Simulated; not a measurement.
# La2Ag2, PBE: a self-consistent calculation at fixed positions

Program: an electronic-structure code (development build), plane waves with its own PAW datasets. The cell is strained, with displaced atoms. It was generated, and needn't be a real material.

## Input

Lengths are in Å, energies in eV and positions fractional. Keys for the starting density, mixing and convergence are left out.

```yaml
crystal:
  lattice:
    - [7.805688, 0.057967, 0.116924]
    - [0.028983, 3.767865, 0.056372]
    - [0.058462, 0.056372, 3.911525]
  atoms:
    - { symbol: La, position: [0.271763, 0.444047, 0.506789] }
    - { symbol: La, position: [0.767809, 0.45358, 0.469165] }
    - { symbol: Ag, position: [0.03195, 0.058082, 0.00544] }
    - { symbol: Ag, position: [0.509944, 0.947044, 0.07967] }
kpoints:
  mp_grid: { grid: [3, 5, 5], shift: [0.5, 0.0, 0.0] }
magnetization:
  spin_polarized: false
scf:
  occupations: { method: fermi_dirac, width: 0.0855 }
  lower_state_search: "off"
hamiltonian:
  pseudopotentials: { kind: paw }
  xc: pbe
basis:
  ecutwfc: 420
```

## Result

- Free energy: -27682.0745 eV per cell, -6920.5186 eV per atom (its zero depends on the PAW datasets)
- Energy extrapolated to zero smearing: -27682.0146 eV per cell
- Valence electrons: 60
- k-points at the start of the run: 38
- Spin: not polarised

Electrons near each atom are the smooth valence density's integral over a sphere (radii in Å: La 1.40, Ag 1.40). The spheres may overlap, only waves up to 11 Å⁻¹ are summed, and the values aren't ionic charges.

| Atom | Electrons |
|---|---|
| La 1 | 8.20 |
| La 2 | 8.17 |
| Ag 3 | 18.07 |
| Ag 4 | 18.08 |

Long-wave Fourier components of the smooth valence density, as its integral over the cell times exp(-iG·r), in electrons:

| h k l | d, Å | Re | Im |
|---|---|---|---|
| 1 0 0 | 7.802 | -0.55 | -2.42 |
| 0 0 1 | 3.909 | 16.4 | -8.51 |
| 2 0 0 | 3.901 | 17.2 | -4.81 |
| 0 1 0 | 3.766 | 16.9 | -3.93 |
| 1 0 1 | 3.537 | 3.12 | 4.20 |
| 1 0 -1 | 3.454 | 0.13 | -7.99 |
| 1 1 0 | 3.411 | -1.83 | -11.1 |
| 1 -1 0 | 3.373 | 1.22 | 7.37 |
| 2 0 1 | 2.803 | 27.3 | -13.2 |
| 0 1 1 | 2.752 | 28.6 | -3.97 |
| 2 1 0 | 2.729 | 26.5 | -5.21 |
| 2 0 -1 | 2.721 | 28.0 | -2.01 |
| 2 -1 0 | 2.690 | 27.3 | -9.00 |
| 0 1 -1 | 2.674 | 24.6 | 6.30 |

This state isn't known to be the ground state.
